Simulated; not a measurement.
# I3CsGeScMgBa2O6, a composed functional: a self-consistent calculation at fixed positions

Program: an electronic-structure code (development build), plane waves with its own PAW datasets. The cell is a stack of two films. It was generated, and needn't be a real material.

## Input

Lengths are in Å, energies in eV and positions fractional. Keys for the starting density, mixing and convergence are left out.

```yaml
crystal:
  lattice:
    - [5.782378, 0.038028, 0.018432]
    - [0.032977, -5.902818, -0.024903]
    - [0.03357, 0.045775, 10.765235]
  atoms:
    - { symbol: I, position: [0.708128, 0.531765, 0.138035] }
    - { symbol: I, position: [0.728846, 0.008153, 0.425044] }
    - { symbol: I, position: [0.223233, 0.518278, 0.437093] }
    - { symbol: Cs, position: [0.232845, 0.999445, 0.144739] }
    - { symbol: Ge, position: [0.759835, 0.537683, 0.45179] }
    - { symbol: Sc, position: [0.573331, 0.593294, 0.672613] }
    - { symbol: Mg, position: [0.066259, 0.102251, 0.671657] }
    - { symbol: Ba, position: [0.571987, 0.09104, 0.863708] }
    - { symbol: Ba, position: [0.054781, 0.602526, 0.853261] }
    - { symbol: O, position: [0.33239, 0.825318, 0.671928] }
    - { symbol: O, position: [0.798178, 0.828066, 0.66682] }
    - { symbol: O, position: [0.796027, 0.347829, 0.668083] }
    - { symbol: O, position: [0.337168, 0.340584, 0.671962] }
    - { symbol: O, position: [0.552213, 0.582365, 0.842179] }
    - { symbol: O, position: [0.073967, 0.110005, 0.872761] }
kpoints:
  mp_grid: { grid: [3, 3, 2], shift: [0.5, 0.5, 0.5] }
magnetization:
  spin_polarized: false
scf:
  occupations: { method: fermi_dirac }
  lower_state_search: "off"
hamiltonian:
  pseudopotentials: { kind: paw }
  xc: { exchange: { rpbe: 0.75, slater: 0.25 }, correlation: lyp }
basis:
  ecutwfc: 420
```

## Result

- Free energy: -51492.0224 eV per cell, -3432.8015 eV per atom (its zero depends on the PAW datasets)
- Energy extrapolated to zero smearing: -51491.7977 eV per cell
- Valence electrons: 151
- k-points at the start of the run: 9
- Spin: not polarised

Electrons near each atom are the smooth valence density's integral over a sphere (radii in Å: I 1.40, Cs 1.40, Ge 1.40, Sc 1.40, Mg 1.40, Ba 1.40, O 0.95). The spheres may overlap, only waves up to 11 Å⁻¹ are summed, and the values aren't ionic charges.

| Atom | Electrons |
|---|---|
| I 1 | 15.09 |
| I 2 | 15.07 |
| I 3 | 15.08 |
| Cs 4 | 6.67 |
| Ge 5 | 12.56 |
| Sc 6 | 11.20 |
| Mg 7 | 9.17 |
| Ba 8 | 7.33 |
| Ba 9 | 7.35 |
| O 10 | 5.54 |
| O 11 | 5.59 |
| O 12 | 5.60 |
| O 13 | 5.53 |
| O 14 | 5.62 |
| O 15 | 5.51 |

Long-wave Fourier components of the smooth valence density, as its integral over the cell times exp(-iG·r), in electrons:

| h k l | d, Å | Re | Im |
|---|---|---|---|
| 0 0 1 | 10.765 | -28.9 | 25.3 |
| 0 1 0 | 5.903 | -21.7 | 6.77 |
| 1 0 0 | 5.782 | -4.42 | 21.7 |
| 0 0 2 | 5.382 | -2.80 | -0.89 |
| 0 1 -1 | 5.194 | 4.77 | -8.82 |
| 0 1 1 | 5.157 | 10.2 | 3.12 |
| 1 0 1 | 5.107 | 7.39 | -7.50 |
| 1 0 -1 | 5.081 | -10.6 | -6.36 |
| 1 -1 0 | 4.133 | 17.9 | -0.18 |
| 1 1 0 | 4.129 | 4.29 | -16.6 |
| 0 1 -2 | 3.994 | -7.73 | -3.12 |
| 0 1 2 | 3.961 | -4.89 | 4.75 |
| 1 0 2 | 3.952 | 5.55 | 11.0 |
| 1 0 -2 | 3.927 | 2.29 | 1.01 |

This state isn't known to be the ground state.
